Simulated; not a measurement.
# PdF5V, a composed functional: a self-consistent calculation at fixed positions

Program: an electronic-structure code (development build), plane waves with its own PAW datasets. The cell is a known structure type with other elements put in, at an estimated volume. It was generated, and needn't be a real material.

## Input

Lengths are in Å, energies in eV and positions fractional. Keys for the starting density, mixing and convergence are left out.

```yaml
crystal:
  lattice:
    - [5.48170724, 0.0, 0.0]
    - [0.03183423, 4.93007076, 0.0]
    - [-0.55965687, -1.10630234, 3.45492088]
  atoms:
    - { symbol: Pd, position: [0.0, 0.0, 0.0] }
    - { symbol: F, position: [0.1389, 0.2717, 0.8031] }
    - { symbol: F, position: [0.8611, 0.7283, 0.1969] }
    - { symbol: F, position: [0.5, 0.5, 0.5] }
    - { symbol: F, position: [0.686, 0.1416, 0.8871] }
    - { symbol: F, position: [0.314, 0.8584, 0.1129] }
    - { symbol: V, position: [0.5, 0.5, 0.0] }
kpoints:
  mp_grid: { grid: [4, 4, 5], shift: [0.0, 0.5, 0.0] }
magnetization:
  spin_polarized: false
scf:
  occupations: { method: fermi_dirac }
  lower_state_search: "off"
hamiltonian:
  pseudopotentials: { kind: paw }
  xc: { exchange: { rpbe: 0.16, b88: 0.84 }, correlation: lyp }
basis:
  ecutwfc: 420
```

## Result

- Free energy: -13959.4561 eV per cell, -1994.2080 eV per atom (its zero depends on the PAW datasets)
- Energy extrapolated to zero smearing: -13959.3395 eV per cell
- Valence electrons: 66
- k-points at the start of the run: 40
- Spin: not polarised

Electrons near each atom are the smooth valence density's integral over a sphere (radii in Å: Pd 1.40, F 0.96, V 1.40). The spheres may overlap, only waves up to 11 Å⁻¹ are summed, and the values aren't ionic charges.

| Atom | Electrons |
|---|---|
| Pd 1 | 17.88 |
| F 2 | 6.71 |
| F 3 | 6.71 |
| F 4 | 6.80 |
| F 5 | 6.75 |
| F 6 | 6.75 |
| V 7 | 12.69 |

Long-wave Fourier components of the smooth valence density, as its integral over the cell times exp(-iG·r), in electrons:

| h k l | d, Å | Re | Im |
|---|---|---|---|
| 1 0 0 | 5.413 | 1.42 | 0.00 |
| 0 1 0 | 4.695 | 4.34 | 0.00 |
| 1 -1 0 | 3.623 | 24.6 | 0.00 |
| 1 1 0 | 3.475 | 23.0 | 0.00 |
| 0 0 1 | 3.455 | 28.3 | 0.00 |
| 0 1 -1 | 3.305 | -2.19 | 0.00 |
| 1 0 -1 | 3.146 | 6.61 | 0.00 |
| 1 1 -1 | 2.987 | 15.9 | 0.00 |
| 1 0 1 | 2.724 | 8.45 | 0.00 |
| 2 0 0 | 2.706 | 14.6 | 0.00 |
| 1 -1 1 | 2.680 | -1.15 | 0.00 |
| 0 1 1 | 2.449 | 25.0 | 0.00 |
| 2 -1 0 | 2.389 | 8.46 | 0.00 |
| 1 -1 -1 | 2.353 | 14.5 | 0.00 |

This state isn't known to be the ground state.
